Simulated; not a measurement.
# B2Ru3Er, PBE: a self-consistent calculation at fixed positions

Program: an electronic-structure code (development build), plane waves with its own PAW datasets. The cell is strained, with displaced atoms. It was generated, and needn't be a real material.

## Input

Lengths are in Å, energies in eV and positions fractional. Keys for the starting density, mixing and convergence are left out.

```yaml
crystal:
  lattice:
    - [2.858861, 4.811862, -0.073438]
    - [-2.765208, 4.757792, -0.080216]
    - [0.00374, -0.048957, 3.10239]
  atoms:
    - { symbol: B, position: [0.350351, 0.32463, 0.925959] }
    - { symbol: B, position: [0.700902, 0.687145, 0.063175] }
    - { symbol: Ru, position: [0.483064, 0.538981, 0.468735] }
    - { symbol: Ru, position: [0.536383, 0.018034, 0.490372] }
    - { symbol: Ru, position: [0.008627, 0.505701, 0.558047] }
    - { symbol: Er, position: [0.964192, 0.032341, 0.962896] }
kpoints:
  mp_grid: { grid: [4, 4, 6], shift: [0.5, 0.5, 0.0] }
magnetization:
  spin_polarized: false
scf:
  occupations: { method: fermi_dirac }
  lower_state_search: "off"
hamiltonian:
  pseudopotentials: { kind: paw }
  xc: pbe
basis:
  ecutwfc: 420
```

## Result

- Free energy: -30035.2374 eV per cell, -5005.8729 eV per atom (its zero depends on the PAW datasets)
- Energy extrapolated to zero smearing: -30034.9163 eV per cell
- Valence electrons: 76
- k-points at the start of the run: 48
- Spin: not polarised

Electrons near each atom are the smooth valence density's integral over a sphere (radii in Å: B 1.15, Ru 1.40, Er 1.40). The spheres may overlap, only waves up to 11 Å⁻¹ are summed, and the values aren't ionic charges.

| Atom | Electrons |
|---|---|
| B 1 | 3.18 |
| B 2 | 3.07 |
| Ru 3 | 15.24 |
| Ru 4 | 15.55 |
| Ru 5 | 15.45 |
| Er 6 | 20.08 |

Long-wave Fourier components of the smooth valence density, as its integral over the cell times exp(-iG·r), in electrons:

| h k l | d, Å | Re | Im |
|---|---|---|---|
| 1 0 0 | 4.889 | 3.21 | 5.31 |
| 0 1 0 | 4.807 | 3.34 | -1.48 |
| 1 1 0 | 4.782 | 3.25 | 4.68 |
| 0 0 1 | 3.101 | -11.9 | 4.57 |
| 1 -1 0 | 2.812 | 5.37 | 9.76 |
| 2 1 0 | 2.797 | 5.16 | -0.67 |
| 1 2 0 | 2.751 | 8.14 | 3.12 |
| 1 1 -1 | 2.641 | 20.5 | -0.90 |
| 1 0 -1 | 2.635 | 20.0 | -5.58 |
| 0 1 -1 | 2.628 | 17.6 | -4.87 |
| 1 0 1 | 2.603 | 20.3 | 10.3 |
| 0 1 1 | 2.584 | 20.7 | -2.80 |
| 1 1 1 | 2.565 | 17.7 | -2.82 |
| 2 0 0 | 2.445 | 32.3 | 3.16 |

This state isn't known to be the ground state.
